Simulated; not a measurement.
# HfOCl3, a composed functional: a self-consistent calculation at fixed positions

Program: an electronic-structure code (development build), plane waves with its own PAW datasets. The system is an isolated atom, molecule or cluster in a periodic box.

## Input

Lengths are in Å, energies in eV and positions fractional. Keys for the starting density, mixing and convergence are left out.

```yaml
crystal:
  lattice:
    - [13.490359, 0.0, 0.0]
    - [0.0, 13.352202, 0.0]
    - [0.0, 0.0, 10.324647]
  atoms:
    - { symbol: Hf, position: [0.497515815, 0.505455701, 0.506935917] }
    - { symbol: O, position: [0.599361686, 0.655786327, 0.471189551] }
    - { symbol: Cl, position: [0.659311463, 0.395312159, 0.445149391] }
    - { symbol: Cl, position: [0.386844867, 0.344213673, 0.534970009] }
    - { symbol: Cl, position: [0.340688537, 0.625144735, 0.554850609] }
kpoints:
  mp_grid: { grid: [1, 1, 1], shift: [0.0, 0.0, 0.0] }
magnetization:
  spin_polarized: false
scf:
  occupations: { method: fermi_dirac }
  lower_state_search: "off"
hamiltonian:
  pseudopotentials: { kind: paw }
  xc: { exchange: rpw86, correlation: pbe }
basis:
  ecutwfc: 420
```

## Result

- Free energy: -19650.5726 eV per cell, -3930.1145 eV per atom (its zero depends on the PAW datasets)
- Energy extrapolated to zero smearing: -19650.4636 eV per cell
- Valence electrons: 53
- k-points at the start of the run: 1
- Spin: not polarised

Electrons near each atom are the smooth valence density's integral over a sphere (radii in Å: Hf 1.40, O 0.95, Cl 1.28). The spheres may overlap, only waves up to 11 Å⁻¹ are summed, and the values aren't ionic charges.

| Atom | Electrons |
|---|---|
| Hf 1 | 23.33 |
| O 2 | 5.22 |
| Cl 3 | 6.06 |
| Cl 4 | 6.10 |
| Cl 5 | 6.06 |

Long-wave Fourier components of the smooth valence density, as its integral over the cell times exp(-iG·r), in electrons:

| h k l | d, Å | Re | Im |
|---|---|---|---|
| 1 0 0 | 13.490 | -42.3 | -1.29 |
| 0 1 0 | 13.352 | -42.2 | 0.88 |
| 0 0 1 | 10.325 | -49.5 | 1.41 |
| 1 1 0 | 9.490 | 35.7 | -0.65 |
| 1 -1 0 | 9.490 | 34.0 | 1.41 |
| 1 0 1 | 8.199 | 45.2 | -0.14 |
| 1 0 -1 | 8.199 | 34.5 | 2.28 |
| 0 1 1 | 8.168 | 38.8 | -2.03 |
| 0 1 -1 | 8.168 | 40.5 | 0.02 |
| 1 1 1 | 6.987 | -37.1 | 1.75 |
| 1 1 -1 | 6.987 | -29.9 | -0.15 |
| 1 -1 1 | 6.987 | -36.2 | -0.39 |
| 1 -1 -1 | 6.987 | -29.1 | -2.47 |
| 2 0 0 | 6.745 | 20.5 | 1.33 |

This state isn't known to be the ground state.
